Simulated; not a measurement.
# Fe2F6, PBE: a self-consistent calculation at fixed positions

Program: an electronic-structure code (development build), plane waves with its own PAW datasets. The cell is strained, with displaced atoms. It was generated, and needn't be a real material.

## Input

Lengths are in Å, energies in eV and positions fractional. Keys for the starting density, mixing and convergence are left out.

```yaml
crystal:
  lattice:
    - [5.231657, -0.031834, 0.066745]
    - [-2.643398, 4.501177, -0.130821]
    - [-2.566958, 1.413122, 4.329748]
  atoms:
    - { symbol: Fe, position: [0.970737, 0.963654, 0.000249] }
    - { symbol: Fe, position: [0.494871, 0.490475, 0.495434] }
    - { symbol: F, position: [0.150974, 0.228381, 0.211413] }
    - { symbol: F, position: [0.719893, 0.653663, 0.222309] }
    - { symbol: F, position: [0.353309, 0.863356, 0.245646] }
    - { symbol: F, position: [0.858478, 0.789178, 0.722816] }
    - { symbol: F, position: [0.273564, 0.344919, 0.772592] }
    - { symbol: F, position: [0.629974, 0.130766, 0.755054] }
kpoints:
  mp_grid: { grid: [4, 4, 4], shift: [0.5, 0.5, 0.5] }
magnetization:
  spin_polarized: false
scf:
  occupations: { method: fermi_dirac }
  lower_state_search: "off"
hamiltonian:
  pseudopotentials: { kind: paw }
  xc: pbe
basis:
  ecutwfc: 420
```

## Result

- Free energy: -13808.1299 eV per cell, -1726.0162 eV per atom (its zero depends on the PAW datasets)
- Energy extrapolated to zero smearing: -13807.9438 eV per cell
- Valence electrons: 74
- k-points at the start of the run: 32
- Spin: not polarised

Electrons near each atom are the smooth valence density's integral over a sphere (radii in Å: Fe 1.40, F 0.96). The spheres may overlap, only waves up to 11 Å⁻¹ are summed, and the values aren't ionic charges.

| Atom | Electrons |
|---|---|
| Fe 1 | 16.93 |
| Fe 2 | 15.85 |
| F 3 | 6.73 |
| F 4 | 6.73 |
| F 5 | 6.64 |
| F 6 | 6.72 |
| F 7 | 6.65 |
| F 8 | 6.65 |

Long-wave Fourier components of the smooth valence density, as its integral over the cell times exp(-iG·r), in electrons:

| h k l | d, Å | Re | Im |
|---|---|---|---|
| 0 0 1 | 4.391 | 2.77 | -0.25 |
| 0 1 0 | 4.301 | 3.33 | 2.12 |
| 1 0 0 | 4.254 | -2.83 | 1.22 |
| 1 -1 -1 | 4.235 | 1.88 | 1.08 |
| 1 -1 0 | 3.818 | 34.5 | -0.84 |
| 1 0 -1 | 3.713 | 30.8 | 0.50 |
| 0 1 1 | 3.632 | 30.3 | 2.38 |
| 0 1 -1 | 2.711 | 13.9 | 0.11 |
| 1 0 1 | 2.657 | 14.7 | 1.09 |
| 2 -1 -1 | 2.615 | 8.48 | -0.64 |
| 1 -1 -2 | 2.611 | 14.7 | 2.72 |
| 1 -2 -1 | 2.607 | 6.82 | -2.90 |
| 1 1 0 | 2.582 | 7.32 | 5.55 |
| 1 -1 1 | 2.324 | 1.19 | 0.42 |

This state isn't known to be the ground state.
